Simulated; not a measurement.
# Cr2Se2, PBE with spin-orbit coupling: a self-consistent calculation at fixed positions

Program: an electronic-structure code (development build), plane waves with its own PAW datasets. The cell is a known structure type with other elements put in, at an estimated volume. It was generated, and needn't be a real material.

## Input

Lengths are in Å, energies in eV and positions fractional. Keys for the starting density, mixing and convergence are left out.

```yaml
crystal:
  lattice:
    - [3.63032425, 0.0, 0.0]
    - [-1.81516213, 3.14395846, 0.0]
    - [0.0, 0.0, 5.88967425]
  atoms:
    - { symbol: Cr, position: [0.33333, 0.66667, 0.0], spin: 3, spin_axis: [0.0, 0.0, 1.0] }
    - { symbol: Cr, position: [0.66666, 0.33333, 0.5], spin: -3, spin_axis: [0.0, 0.0, 1.0] }
    - { symbol: Se, position: [0.33333, 0.66667, 0.3772] }
    - { symbol: Se, position: [0.66666, 0.33333, 0.8772] }
kpoints:
  mp_grid: { grid: [6, 6, 3], shift: [0.0, 0.0, 0.5] }
magnetization:
  noncollinear: true
  spin_orbit: true
scf:
  occupations: { method: fermi_dirac }
hamiltonian:
  pseudopotentials: { kind: paw_fr }
  xc: pbe
basis:
  ecutwfc: 420
```

## Result

- Free energy: -17692.3871 eV per cell, -4423.0968 eV per atom (its zero depends on the PAW datasets)
- Energy extrapolated to zero smearing: -17692.3187 eV per cell
- Valence electrons: 60
- k-points at the start of the run: 20
- Spin: spinor wavefunctions
- Total spin moment of the cell: about (0.0, 0.0, 0.0) μB

Electrons near each atom are the smooth valence density's integral over a sphere (radii in Å: Cr 1.40, Se 1.40). The spheres may overlap, only waves up to 11 Å⁻¹ are summed, and the values aren't ionic charges. The spin moments are the program's own, under a smooth weight round each atom that overlaps its neighbours', so an atom can show some of a neighbour's spin and they needn't add up to the total.

| Atom | Electrons | Spin moment (x, y, z), μB |
|---|---|---|
| Cr 1 | 14.09 | 0.00, 0.00, 1.73 |
| Cr 2 | 14.09 | 0.00, 0.00, -1.73 |
| Se 3 | 15.79 | 0.00, 0.00, -0.06 |
| Se 4 | 15.79 | 0.00, 0.00, 0.06 |

Long-wave Fourier components of the smooth valence density, as the integral over the cell of the density times exp(-iG·r), in electrons:

| h k l | d, Å | Re | Im |
|---|---|---|---|
| 1 0 0 | 3.144 | -20.9 | 0.00 |
| 1 -1 0 | 3.144 | -20.9 | 0.00 |
| 0 1 0 | 3.144 | -20.9 | 0.00 |
| 0 0 2 | 2.945 | 19.2 | 21.5 |
| 1 0 1 | 2.773 | -12.5 | -2.64 |
| 1 0 -1 | 2.773 | 12.5 | -2.64 |
| 1 -1 1 | 2.773 | 12.5 | 2.64 |
| 1 -1 -1 | 2.773 | -12.5 | 2.64 |
| 0 1 1 | 2.773 | 12.5 | 2.64 |
| 0 1 -1 | 2.773 | -12.5 | 2.64 |
| 0 1 2 | 2.149 | -7.43 | -8.37 |
| 0 1 -2 | 2.149 | -7.43 | 8.37 |
| 1 0 2 | 2.149 | -7.43 | -8.37 |
| 1 0 -2 | 2.149 | -7.43 | 8.37 |

This state isn't known to be the ground state.
